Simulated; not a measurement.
# F12Ta2Ag2, PBE: a self-consistent calculation at fixed positions

Program: an electronic-structure code (development build), plane waves with its own PAW datasets. The cell is disordered. It was generated, and needn't be a real material.

## Input

Lengths are in Å, energies in eV and positions fractional. Keys for the starting density, mixing and convergence are left out.

```yaml
crystal:
  lattice:
    - [5.664868, 1.918841, -1.082638]
    - [-0.039883, 6.110933, 1.263058]
    - [-0.133858, 0.280897, 7.619857]
  atoms:
    - { symbol: F, position: [0.967852, 0.932293, 0.304254] }
    - { symbol: F, position: [0.039175, 0.895743, 0.57837] }
    - { symbol: F, position: [0.319384, 0.70267, 0.052285] }
    - { symbol: F, position: [0.648407, 0.283566, 0.15897] }
    - { symbol: F, position: [0.113625, 0.19041, 0.572315] }
    - { symbol: F, position: [0.636636, 0.930419, 0.22278] }
    - { symbol: F, position: [0.294787, 0.889276, 0.791369] }
    - { symbol: F, position: [0.761216, 0.203681, 0.478585] }
    - { symbol: F, position: [0.269271, 0.966751, 0.430644] }
    - { symbol: F, position: [0.309489, 0.4226, 0.530171] }
    - { symbol: F, position: [0.552601, 0.581998, 0.916251] }
    - { symbol: F, position: [0.485798, 0.471935, 0.304522] }
    - { symbol: Ta, position: [0.72543, 0.618112, 0.589204] }
    - { symbol: Ta, position: [0.844213, 0.003872, 0.873293] }
    - { symbol: Ag, position: [0.276779, 0.283219, 0.911553] }
    - { symbol: Ag, position: [0.000512, 0.459039, 0.217967] }
kpoints:
  mp_grid: { grid: [3, 3, 3], shift: [0.5, 0.0, 0.5] }
magnetization:
  spin_polarized: false
scf:
  occupations: { method: fermi_dirac }
  lower_state_search: "off"
hamiltonian:
  pseudopotentials: { kind: paw }
  xc: pbe
basis:
  ecutwfc: 420
```

## Result

- Free energy: -44706.3660 eV per cell, -2794.1479 eV per atom (its zero depends on the PAW datasets)
- Energy extrapolated to zero smearing: -44706.0332 eV per cell
- Valence electrons: 148
- k-points at the start of the run: 14
- Spin: not polarised

Electrons near each atom are the smooth valence density's integral over a sphere (radii in Å: F 0.96, Ta 1.40, Ag 1.40). The spheres may overlap, only waves up to 11 Å⁻¹ are summed, and the values aren't ionic charges.

| Atom | Electrons |
|---|---|
| F 1 | 6.44 |
| F 2 | 6.47 |
| F 3 | 6.46 |
| F 4 | 6.48 |
| F 5 | 6.48 |
| F 6 | 6.48 |
| F 7 | 6.47 |
| F 8 | 6.47 |
| F 9 | 6.46 |
| F 10 | 6.49 |
| F 11 | 6.48 |
| F 12 | 6.42 |
| Ta 13 | 10.19 |
| Ta 14 | 10.28 |
| Ag 15 | 17.63 |
| Ag 16 | 17.60 |

Long-wave Fourier components of the smooth valence density, as the integral over the cell of the density times exp(-iG·r), in electrons:

| h k l | d, Å | Re | Im |
|---|---|---|---|
| 0 0 1 | 7.145 | -0.52 | -7.87 |
| 0 1 0 | 5.730 | -5.36 | -12.5 |
| 1 0 0 | 5.651 | 7.30 | -9.42 |
| 0 1 1 | 5.328 | -9.45 | 10.5 |
| 1 0 -1 | 5.139 | -24.7 | -1.62 |
| 1 1 0 | 4.899 | 4.18 | -1.23 |
| 1 1 1 | 4.100 | -0.91 | 10.9 |
| 1 1 -1 | 3.983 | -14.9 | 7.69 |
| 1 0 1 | 3.954 | 0.24 | -11.2 |
| 0 1 -1 | 3.927 | -5.27 | -15.3 |
| 1 -1 -1 | 3.686 | -7.97 | -13.7 |
| 0 0 2 | 3.572 | 3.21 | 6.69 |
| 0 1 2 | 3.554 | 8.55 | 6.50 |
| 1 -1 0 | 3.495 | 18.3 | 5.41 |

This state isn't known to be the ground state.
